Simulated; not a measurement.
# CaF6PdCu, PBE: a self-consistent calculation at fixed positions

Program: an electronic-structure code (development build), plane waves with its own PAW datasets. The cell is a crystal's, with a point defect. It was generated, and needn't be a real material.

## Input

Lengths are in Å, energies in eV and positions fractional. Keys for the starting density, mixing and convergence are left out.

```yaml
crystal:
  lattice:
    - [2.835159, 4.742761, 0.001326]
    - [-2.819966, 4.73399, 0.012782]
    - [-2.835766, 1.582702, 5.195664]
  atoms:
    - { symbol: Ca, position: [0.501349, 0.006076, 0.495221] }
    - { symbol: F, position: [0.248866, 0.839008, 0.788967] }
    - { symbol: F, position: [0.89605, 0.479586, 0.790771] }
    - { symbol: F, position: [0.630353, 0.115305, 0.792797] }
    - { symbol: F, position: [0.746339, 0.168286, 0.211544] }
    - { symbol: F, position: [0.070433, 0.550602, 0.206343] }
    - { symbol: F, position: [0.358857, 0.896235, 0.201159] }
    - { symbol: Pd, position: [0.033442, 0.970653, 0.019743], spin: 1.0 }
    - { symbol: Cu, position: [0.736883, 0.507554, 0.186654], spin: 1.0 }
kpoints:
  mp_grid: { grid: [4, 5, 4], shift: [0.0, 0.0, 0.0] }
magnetization:
  spin_polarized: true
scf:
  occupations: { method: cold, width: 0.0618 }
hamiltonian:
  pseudopotentials: { kind: paw }
  xc: pbe
total_charge: -1
basis:
  ecutwfc: 420
```

## Result

- Free energy: -20260.1478 eV per cell, -2251.1275 eV per atom (its zero depends on the PAW datasets)
- Energy extrapolated to zero smearing: -20260.1478 eV per cell
- Valence electrons: 90
- k-points at the start of the run: 42
- Spin: collinear
- Total spin moment of the cell: about 2.0 μB

Electrons near each atom are the smooth valence density's integral over a sphere (radii in Å: Ca 1.40, F 0.96, Pd 1.40, Cu 1.40). The spheres may overlap, only waves up to 11 Å⁻¹ are summed, and the values aren't ionic charges. The spin moments are the program's own, from other spheres that don't overlap.

| Atom | Electrons | Spin moment, μB |
|---|---|---|
| Ca 1 | 8.45 | 0.01 |
| F 2 | 6.71 | 0.10 |
| F 3 | 6.69 | 0.07 |
| F 4 | 6.69 | 0.07 |
| F 5 | 6.78 | 0.06 |
| F 6 | 6.77 | 0.08 |
| F 7 | 6.80 | 0.08 |
| Pd 8 | 17.69 | 1.13 |
| Cu 9 | 18.85 | 0.05 |

Long-wave Fourier components of the smooth valence density, as its integral over the cell times exp(-iG·r), in electrons:

| h k l | d, Å | Re | Im |
|---|---|---|---|
| 0 0 1 | 5.188 | 24.3 | -17.5 |
| 1 0 0 | 4.639 | 7.91 | 14.5 |
| 0 1 1 | 4.636 | 2.46 | 16.7 |
| 1 1 0 | 4.529 | 9.20 | -16.8 |
| 1 0 -1 | 4.128 | 8.90 | 4.32 |
| 0 1 0 | 4.106 | 8.16 | 3.66 |
| 1 1 1 | 4.052 | 8.55 | -9.13 |
| 0 1 2 | 3.042 | 25.8 | 8.74 |
| 1 0 1 | 3.035 | 27.2 | 2.27 |
| 1 1 -1 | 3.002 | 28.5 | -4.61 |
| 1 -1 -1 | 2.828 | 15.2 | -8.16 |
| 2 1 0 | 2.761 | 14.0 | -1.78 |
| 1 2 1 | 2.754 | 13.5 | 6.18 |
| 1 0 -2 | 2.624 | -3.30 | -10.1 |

This state isn't known to be the ground state.
